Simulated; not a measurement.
# Mg2Na2Sb2, PBE with spin-orbit coupling: a self-consistent calculation at fixed positions

Program: an electronic-structure code (development build), plane waves with its own PAW datasets. The cell is strained, with displaced atoms. It was generated, and needn't be a real material.

## Input

Lengths are in Å, energies in eV and positions fractional. Keys for the starting density, mixing and convergence are left out.

```yaml
crystal:
  lattice:
    - [4.77594, -0.041633, -0.026181]
    - [-0.041633, 4.690412, 0.00953]
    - [-0.042987, 0.015647, 7.877511]
  atoms:
    - { symbol: Mg, position: [0.955878, 0.022708, 0.98567] }
    - { symbol: Mg, position: [0.485167, 0.549065, 0.006479] }
    - { symbol: Na, position: [0.520981, 0.053457, 0.624904] }
    - { symbol: Na, position: [0.015053, 0.54672, 0.350388] }
    - { symbol: Sb, position: [0.539125, 0.008277, 0.230981] }
    - { symbol: Sb, position: [0.988933, 0.545848, 0.804077] }
kpoints:
  mp_grid: { grid: [4, 4, 3], shift: [0.5, 0.5, 0.5] }
magnetization:
  noncollinear: true
  spin_orbit: true
scf:
  occupations: { method: gaussian, width: 0.0106 }
hamiltonian:
  pseudopotentials: { kind: paw_fr }
  xc: pbe
basis:
  ecutwfc: 420
```

## Result

- Free energy: -19797.1520 eV per cell, -3299.5253 eV per atom (its zero depends on the PAW datasets)
- Energy extrapolated to zero smearing: -19797.1520 eV per cell
- Valence electrons: 68
- k-points at the start of the run: 24
- Spin: spinor wavefunctions, with every site's spin moment under 0.01 μB

Electrons near each atom are the smooth valence density's integral over a sphere (radii in Å: Mg 1.40, Na 1.40, Sb 1.40). The spheres may overlap, only waves up to 11 Å⁻¹ are summed, and the values aren't ionic charges.

| Atom | Electrons |
|---|---|
| Mg 1 | 8.96 |
| Mg 2 | 8.90 |
| Na 3 | 8.18 |
| Na 4 | 8.18 |
| Sb 5 | 13.19 |
| Sb 6 | 13.24 |

Long-wave Fourier components of the smooth valence density, as the integral over the cell of the density times exp(-iG·r), in electrons:

| h k l | d, Å | Re | Im |
|---|---|---|---|
| 0 0 1 | 7.877 | 13.9 | -1.14 |
| 1 0 0 | 4.775 | 0.10 | 5.59 |
| 0 1 0 | 4.690 | 0.68 | 3.84 |
| 1 0 -1 | 4.103 | 2.48 | -9.41 |
| 1 0 1 | 4.064 | 3.44 | 12.8 |
| 0 1 1 | 4.037 | -2.61 | -6.63 |
| 0 1 -1 | 4.023 | -2.81 | 12.1 |
| 0 0 2 | 3.939 | -5.68 | 4.67 |
| 1 -1 0 | 3.376 | -18.7 | 1.62 |
| 1 1 0 | 3.317 | -16.7 | 10.1 |
| 1 -1 -1 | 3.115 | 13.2 | 4.80 |
| 1 -1 1 | 3.091 | 22.2 | 8.40 |
| 1 1 -1 | 3.062 | 17.3 | -4.59 |
| 1 0 -2 | 3.055 | -2.12 | -23.7 |

This state isn't known to be the ground state.
